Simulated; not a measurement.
# Ba2CuBrO2, LC-ωPBE: a self-consistent calculation at fixed positions

Program: an electronic-structure code (development build), plane waves with its own PAW datasets. The cell is strained, with displaced atoms. It was generated, and needn't be a real material.

## Input

Lengths are in Å, energies in eV and positions fractional. Keys for the starting density, mixing and convergence are left out.

```yaml
crystal:
  lattice:
    - [4.170626, 0.047041, -0.060375]
    - [-2.044575, 3.529098, 0.040932]
    - [-2.210022, 1.189102, 9.739424]
  atoms:
    - { symbol: Ba, position: [0.742486, 0.253381, 0.235793], spin: 0.0 }
    - { symbol: Ba, position: [0.255436, 0.74652, 0.758724], spin: 0.0 }
    - { symbol: Cu, position: [0.489616, 0.503732, 0.49209], spin: 1.0 }
    - { symbol: Br, position: [0.996207, 0.993227, 0.002109], spin: 0.0 }
    - { symbol: O, position: [0.449666, 0.580549, 0.319367], spin: 0.0 }
    - { symbol: O, position: [0.575856, 0.43795, 0.688369], spin: 0.0 }
kpoints:
  mp_grid: { grid: [3, 3, 1], shift: [0, 0, 0] }
magnetization:
  spin_polarized: true
scf:
  occupations: { method: fermi_dirac }
hamiltonian:
  pseudopotentials: { kind: paw }
  xc: lc_wpbe
basis:
  ecutwfc: 420
```

## Result

The hybrid ran on the mesh above. Its free energy and density were then corrected to a 5×5×2 mesh, by adding the change that a PBE run showed between the two meshes.

- Free energy: -22448.3056 eV per cell, -3741.3843 eV per atom (its zero depends on the PAW datasets)
- Valence electrons: 58
- k-points at the start of the run: 5
- Spin: collinear, with every site's spin moment under 0.01 μB

Electrons near each atom are the smooth valence density's integral over a sphere (radii in Å: Ba 1.40, Cu 1.40, Br 1.40, O 0.95). The spheres may overlap, only waves up to 11 Å⁻¹ are summed, and the values aren't ionic charges.

| Atom | Electrons |
|---|---|
| Ba 1 | 7.41 |
| Ba 2 | 7.43 |
| Cu 3 | 19.38 |
| Br 4 | 6.19 |
| O 5 | 5.82 |
| O 6 | 5.71 |

Long-wave Fourier components of the smooth valence density, as its integral over the cell times exp(-iG·r), in electrons:

| h k l | d, Å | Re | Im |
|---|---|---|---|
| 0 0 1 | 9.703 | -15.4 | -0.83 |
| 0 0 2 | 4.851 | 1.83 | 1.47 |
| 1 0 0 | 3.594 | -21.5 | -0.17 |
| 1 -1 -1 | 3.546 | -21.5 | -0.65 |
| 1 0 -1 | 3.542 | 17.6 | 0.09 |
| 0 1 0 | 3.523 | -21.1 | 1.06 |
| 0 1 1 | 3.456 | 17.9 | -0.27 |
| 1 -1 0 | 3.436 | 16.9 | 1.08 |
| 0 0 3 | 3.234 | -4.17 | -3.16 |
| 1 -1 -2 | 3.233 | 27.1 | -0.32 |
| 1 0 1 | 3.221 | 26.1 | 1.90 |
| 0 1 -1 | 3.184 | 25.4 | -1.02 |
| 1 0 -2 | 3.112 | -9.15 | 0.58 |
| 0 1 2 | 3.041 | -9.70 | -1.40 |

This state isn't known to be the ground state.
